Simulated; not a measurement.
# Au3NdLu2Tl6, a composed functional: a self-consistent calculation at fixed positions

Program: an electronic-structure code (development build), plane waves with its own PAW datasets. The cell is a stack of two films. It was generated, and needn't be a real material.

## Input

Lengths are in Å, energies in eV and positions fractional. Keys for the starting density, mixing and convergence are left out.

```yaml
crystal:
  lattice:
    - [4.504714, 0.035728, 0.009894]
    - [-0.035728, -4.532132, 0.018178]
    - [0.032488, -0.059691, 14.763057]
  atoms:
    - { symbol: Au, position: [0.281093, 0.940121, 0.07191] }
    - { symbol: Au, position: [0.274489, 0.464224, 0.212451] }
    - { symbol: Au, position: [0.754214, 0.956931, 0.207516] }
    - { symbol: Nd, position: [0.757604, 0.469963, 0.067502] }
    - { symbol: Lu, position: [0.000294, 0.766033, 0.554648] }
    - { symbol: Lu, position: [0.987175, 0.753673, 0.886049] }
    - { symbol: Tl, position: [0.00129, 0.258736, 0.382946] }
    - { symbol: Tl, position: [0.997068, 0.293968, 0.726957] }
    - { symbol: Tl, position: [0.492666, 0.27084, 0.549866] }
    - { symbol: Tl, position: [0.494161, 0.26199, 0.889441] }
    - { symbol: Tl, position: [0.535576, 0.763708, 0.386186] }
    - { symbol: Tl, position: [0.491251, 0.76575, 0.716044] }
kpoints:
  mp_grid: { grid: [4, 4, 2], shift: [0.0, 0.0, 0.5] }
magnetization:
  spin_polarized: false
scf:
  occupations: { method: gaussian, width: 0.1088 }
  lower_state_search: standard
hamiltonian:
  pseudopotentials: { kind: paw }
  xc: { exchange: r2scan, correlation: pbe }
basis:
  ecutwfc: 500
```

## Result

- Free energy: -145051.6633 eV per cell, -12087.6386 eV per atom (its zero depends on the PAW datasets)
- Energy extrapolated to zero smearing: -145051.5948 eV per cell
- Valence electrons: 199
- k-points at the start of the run: 16
- Spin: not polarised

Electrons near each atom are the smooth valence density's integral over a sphere (radii in Å: Au 1.40, Nd 1.40, Lu 1.40, Tl 1.40). The spheres may overlap, only waves up to 11 Å⁻¹ are summed, and the values aren't ionic charges.

| Atom | Electrons |
|---|---|
| Au 1 | 17.83 |
| Au 2 | 17.78 |
| Au 3 | 17.79 |
| Nd 4 | 11.54 |
| Lu 5 | 22.75 |
| Lu 6 | 22.77 |
| Tl 7 | 11.30 |
| Tl 8 | 11.36 |
| Tl 9 | 11.40 |
| Tl 10 | 11.42 |
| Tl 11 | 11.31 |
| Tl 12 | 11.35 |

Long-wave Fourier components of the smooth valence density, as its integral over the cell times exp(-iG·r), in electrons:

| h k l | d, Å | Re | Im |
|---|---|---|---|
| 0 0 1 | 14.763 | 8.01 | -5.35 |
| 0 0 2 | 7.381 | 1.86 | -11.9 |
| 0 0 3 | 4.921 | -26.9 | 17.1 |
| 0 1 0 | 4.532 | 3.79 | 26.7 |
| 1 0 0 | 4.504 | 17.7 | -2.73 |
| 0 1 1 | 4.342 | -5.70 | -2.86 |
| 0 1 -1 | 4.322 | 12.8 | 4.52 |
| 1 0 1 | 4.314 | -5.83 | 9.67 |
| 1 0 -1 | 4.303 | -2.57 | -18.2 |
| 0 1 2 | 3.876 | 6.35 | 6.33 |
| 1 0 2 | 3.853 | 1.29 | 5.09 |
| 0 1 -2 | 3.848 | 4.07 | 16.1 |
| 1 0 -2 | 3.837 | 15.5 | -9.69 |
| 0 0 4 | 3.691 | -13.1 | -1.75 |

This state isn't known to be the ground state.
